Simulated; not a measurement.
# Mg15O16, PBE +U: a self-consistent calculation at fixed positions

Program: an electronic-structure code (development build), plane waves with its own PAW datasets. The cell is a crystal's, with a point defect. It was generated, and needn't be a real material.

## Input

Lengths are in Å, energies in eV and positions fractional. Keys for the starting density, mixing and convergence are left out.

```yaml
crystal:
  lattice:
    - [-4.22889906, 4.22889906, 4.22889906]
    - [4.22889906, -4.22889906, 4.22889906]
    - [4.22889906, 4.22889906, -4.22889906]
  atoms:
    - { symbol: Mg, position: [0.0, 0.25, 0.75] }
    - { symbol: Mg, position: [0.0, 0.5, 0.5] }
    - { symbol: Mg, position: [0.0, 0.75, 0.25] }
    - { symbol: Mg, position: [0.25, 0.0, 0.75] }
    - { symbol: Mg, position: [0.25, 0.25, 0.5] }
    - { symbol: Mg, position: [0.25, 0.5, 0.25] }
    - { symbol: Mg, position: [0.25, 0.75, 0.0] }
    - { symbol: Mg, position: [0.5, 0.0, 0.5] }
    - { symbol: Mg, position: [0.5, 0.25, 0.25] }
    - { symbol: Mg, position: [0.5, 0.5, 0.0] }
    - { symbol: Mg, position: [0.5, 0.75, 0.75] }
    - { symbol: Mg, position: [0.75, 0.0, 0.25] }
    - { symbol: Mg, position: [0.75, 0.25, 0.0] }
    - { symbol: Mg, position: [0.75, 0.5, 0.75] }
    - { symbol: Mg, position: [0.75, 0.75, 0.5] }
    - { symbol: O, position: [0.5, 0.5, 0.5] }
    - { symbol: O, position: [0.5, 0.75, 0.25] }
    - { symbol: O, position: [0.5, 0.0, 0.0] }
    - { symbol: O, position: [0.5, 0.25, 0.75] }
    - { symbol: O, position: [0.75, 0.5, 0.25] }
    - { symbol: O, position: [0.75, 0.75, 0.0] }
    - { symbol: O, position: [0.75, 0.0, 0.75] }
    - { symbol: O, position: [0.75, 0.25, 0.5] }
    - { symbol: O, position: [0.0, 0.5, 0.0] }
    - { symbol: O, position: [0.0, 0.75, 0.75] }
    - { symbol: O, position: [0.0, 0.0, 0.5] }
    - { symbol: O, position: [0.0, 0.25, 0.25] }
    - { symbol: O, position: [0.25, 0.5, 0.75] }
    - { symbol: O, position: [0.25, 0.75, 0.5] }
    - { symbol: O, position: [0.25, 0.0, 0.25], spin: 1.0 }
    - { symbol: O, position: [0.25, 0.25, 0.0], spin: 1.0 }
kpoints:
  mp_grid: { grid: [3, 3, 3], shift: [0.5, 0.5, 0.5] }
magnetization:
  spin_polarized: true
scf:
  occupations: { method: fermi_dirac, width: 0.057 }
hamiltonian:
  pseudopotentials: { kind: paw }
  xc: pbe
  hubbard:
    projectors: all-electron-ortho-atomic
    sites: [{ species: O, l: p, u_eff: 7.93 }]
basis:
  ecutwfc: 420
```

## Result

- Free energy: -37946.4646 eV per cell, -1224.0795 eV per atom (its zero depends on the PAW datasets)
- Energy extrapolated to zero smearing: -37946.4646 eV per cell
- Valence electrons: 246
- k-points at the start of the run: 8
- Spin: collinear

Electrons near each atom are the smooth valence density's integral over a sphere (radii in Å: Mg 1.40, O 0.95). The spheres may overlap, only waves up to 11 Å⁻¹ are summed, and the values aren't ionic charges. The spin moments are the program's own, from other spheres that don't overlap.

| Atom | Electrons | Spin moment, μB |
|---|---|---|
| Mg 1 | 9.60 | 0.00 |
| Mg 2 | 9.63 | 0.00 |
| Mg 3 | 9.60 | 0.00 |
| Mg 4 | 9.61 | 0.00 |
| Mg 5 | 9.61 | 0.00 |
| Mg 6 | 9.61 | 0.00 |
| Mg 7 | 9.61 | 0.00 |
| Mg 8 | 9.59 | 0.01 |
| Mg 9 | 9.60 | 0.00 |
| Mg 10 | 9.59 | 0.01 |
| Mg 11 | 9.59 | 0.00 |
| Mg 12 | 9.60 | 0.00 |
| Mg 13 | 9.60 | 0.00 |
| Mg 14 | 9.60 | 0.00 |
| Mg 15 | 9.60 | 0.00 |
| O 16 | 5.88 | 0.00 |
| O 17 | 5.87 | 0.01 |
| O 18 | 5.88 | 0.00 |
| O 19 | 5.87 | 0.01 |
| O 20 | 5.87 | 0.01 |
| O 21 | 5.83 | 0.01 |
| O 22 | 5.83 | 0.01 |
| O 23 | 5.87 | 0.01 |
| O 24 | 5.88 | 0.00 |
| O 25 | 5.83 | 0.02 |
| O 26 | 5.88 | 0.00 |
| O 27 | 5.83 | 0.02 |
| O 28 | 5.88 | 0.01 |
| O 29 | 5.88 | 0.01 |
| O 30 | 5.55 | 0.81 |
| O 31 | 5.55 | 0.81 |

Long-wave Fourier components of the smooth valence density, as the integral over the cell of the density times exp(-iG·r), in electrons:

| h k l | d, Å | Re | Im |
|---|---|---|---|
| 0 0 1 | 5.981 | -8.93 | 0.41 |
| 0 1 0 | 5.981 | -8.93 | 0.41 |
| 0 1 -1 | 5.981 | -8.50 | 0.00 |
| 1 0 0 | 5.981 | -8.48 | 0.79 |
| 1 0 -1 | 5.981 | -8.93 | 0.41 |
| 1 -1 0 | 5.981 | -8.93 | 0.41 |
| 1 1 -1 | 4.229 | -7.94 | -0.01 |
| 1 -1 1 | 4.229 | -7.94 | -0.01 |
| 1 -1 -1 | 4.229 | -8.73 | 0.00 |
| 2 -1 -1 | 3.453 | -7.55 | 0.86 |
| 0 1 1 | 3.453 | -7.55 | 0.86 |
| 0 1 -2 | 3.453 | -7.21 | 0.46 |
| 0 2 -1 | 3.453 | -7.21 | -0.46 |
| 1 0 1 | 3.453 | -7.23 | 0.42 |

A later search on this cell and these settings reached a lower state, so the state above isn't the ground state.
